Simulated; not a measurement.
# Cl6Bi2, Hartree-Fock: a self-consistent calculation at fixed positions

Program: an electronic-structure code (development build), plane waves with its own PAW datasets. The cell is a known structure type with other elements put in, at an estimated volume. It was generated, and needn't be a real material.

## Input

Lengths are in Å, energies in eV and positions fractional. Keys for the starting density, mixing and convergence are left out.

```yaml
crystal:
  lattice:
    - [3.505566, 6.058453, 0.0]
    - [3.505566, -6.058453, 0.0]
    - [2.339343, 0.0, -6.197438]
  atoms:
    - { symbol: Cl, position: [0.224, 0.224, 0.798] }
    - { symbol: Cl, position: [0.776, 0.776, 0.202] }
    - { symbol: Cl, position: [0.962, 0.6, 0.736] }
    - { symbol: Cl, position: [0.4, 0.038, 0.264] }
    - { symbol: Cl, position: [0.038, 0.4, 0.264] }
    - { symbol: Cl, position: [0.6, 0.962, 0.736] }
    - { symbol: Bi, position: [0.175, 0.825, 0.0] }
    - { symbol: Bi, position: [0.825, 0.175, 0.0] }
kpoints:
  mp_grid: { grid: [2, 2, 2], shift: [0, 0, 0] }
magnetization:
  spin_polarized: false
scf:
  occupations: { method: fermi_dirac }
hamiltonian:
  pseudopotentials: { kind: paw }
  xc: hf
basis:
  ecutwfc: 420
```

## Result

The hybrid ran on the mesh above. Its free energy and density were then corrected to a 3×3×3 mesh, by adding the change that a PBE run showed between the two meshes.

- Free energy: -30916.9020 eV per cell, -3864.6128 eV per atom (its zero depends on the PAW datasets)
- Valence electrons: 72
- k-points at the start of the run: 6
- Spin: not polarised

Electrons near each atom are the smooth valence density's integral over a sphere (radii in Å: Cl 1.28, Bi 1.40). The spheres may overlap, only waves up to 11 Å⁻¹ are summed, and the values aren't ionic charges.

| Atom | Electrons |
|---|---|
| Cl 1 | 6.27 |
| Cl 2 | 6.27 |
| Cl 3 | 6.26 |
| Cl 4 | 6.26 |
| Cl 5 | 6.26 |
| Cl 6 | 6.26 |
| Bi 7 | 12.36 |
| Bi 8 | 12.36 |

Long-wave Fourier components of the smooth valence density, as the integral over the cell of the density times exp(-iG·r), in electrons:

| h k l | d, Å | Re | Im |
|---|---|---|---|
| 0 0 1 | 6.197 | 25.7 | 0.00 |
| 1 -1 0 | 6.059 | -17.6 | 0.00 |
| 0 1 0 | 5.768 | 14.5 | 0.00 |
| 1 0 0 | 5.768 | 14.5 | 0.00 |
| 0 1 1 | 5.082 | 11.8 | 0.00 |
| 1 0 1 | 5.082 | 11.8 | 0.00 |
| 1 -1 1 | 4.332 | -7.91 | 0.00 |
| 1 -1 -1 | 4.332 | -7.91 | 0.00 |
| 0 1 -1 | 3.689 | 7.75 | 0.00 |
| 1 0 -1 | 3.689 | 7.75 | 0.00 |
| 1 1 1 | 3.445 | 12.7 | 0.00 |
| 1 -2 0 | 3.439 | -19.0 | 0.00 |
| 2 -1 0 | 3.439 | -19.0 | 0.00 |
| 1 1 0 | 3.280 | -5.28 | 0.00 |

This state isn't known to be the ground state.
